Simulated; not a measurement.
# In2Al2O2P2, RPBE: a self-consistent calculation at fixed positions

Program: an electronic-structure code (development build), plane waves with its own PAW datasets. The cell is a known structure type with other elements put in, then strained and with its atoms displaced. It was generated, and needn't be a real material.

## Input

Lengths are in Å, energies in eV and positions fractional. Keys for the starting density, mixing and convergence are left out.

```yaml
crystal:
  lattice:
    - [1.73855, 3.067754, -0.068611]
    - [-1.821007, 3.115361, 0.0127]
    - [-0.222909, -2.160444, 10.874514]
  atoms:
    - { symbol: In, position: [0.0211, 0.998118, 0.992754] }
    - { symbol: In, position: [0.500109, 0.518012, 0.500304] }
    - { symbol: Al, position: [0.758239, 0.722385, 0.221887] }
    - { symbol: Al, position: [0.251299, 0.263535, 0.776705] }
    - { symbol: O, position: [0.222608, 0.221494, 0.599966] }
    - { symbol: O, position: [0.811236, 0.797136, 0.389561] }
    - { symbol: P, position: [0.656781, 0.608158, 0.861976] }
    - { symbol: P, position: [0.375232, 0.375181, 0.141257] }
kpoints:
  mp_grid: { grid: [6, 6, 2], shift: [0.5, 0.5, 0.0] }
magnetization:
  spin_polarized: false
scf:
  occupations: { method: fermi_dirac, width: 0.0754 }
  lower_state_search: "off"
hamiltonian:
  pseudopotentials: { kind: paw }
  xc: rpbe
basis:
  ecutwfc: 420
```

## Result

- Free energy: -14948.8455 eV per cell, -1868.6057 eV per atom (its zero depends on the PAW datasets)
- Energy extrapolated to zero smearing: -14948.8302 eV per cell
- Valence electrons: 54
- k-points at the start of the run: 36
- Spin: not polarised

Electrons near each atom are the smooth valence density's integral over a sphere (radii in Å: In 1.40, Al 1.40, O 0.95, P 1.39). The spheres may overlap, only waves up to 11 Å⁻¹ are summed, and the values aren't ionic charges.

| Atom | Electrons |
|---|---|
| In 1 | 11.91 |
| In 2 | 11.28 |
| Al 3 | 3.06 |
| Al 4 | 2.83 |
| O 5 | 5.64 |
| O 6 | 5.67 |
| P 7 | 5.27 |
| P 8 | 5.18 |

Long-wave Fourier components of the smooth valence density, as its integral over the cell times exp(-iG·r), in electrons:

| h k l | d, Å | Re | Im |
|---|---|---|---|
| 0 0 1 | 10.846 | -2.42 | 0.21 |
| 0 0 2 | 5.423 | 19.2 | 1.12 |
| 0 0 3 | 3.615 | -1.58 | 1.75 |
| 0 1 0 | 3.114 | -0.94 | 0.68 |
| 1 1 -1 | 3.082 | 0.16 | -1.00 |
| 0 1 -1 | 3.046 | 7.22 | -0.50 |
| 1 1 0 | 3.025 | 6.09 | -0.47 |
| 1 0 -1 | 3.021 | 7.57 | -0.38 |
| 1 0 0 | 3.019 | 0.03 | -0.98 |
| 0 1 1 | 2.943 | 15.7 | -0.64 |
| 1 1 -2 | 2.907 | 14.1 | -2.78 |
| 1 0 -2 | 2.812 | 11.0 | -3.34 |
| 1 0 1 | 2.808 | 14.9 | -0.56 |
| 0 1 -2 | 2.780 | 10.9 | -0.69 |

This state isn't known to be the ground state.
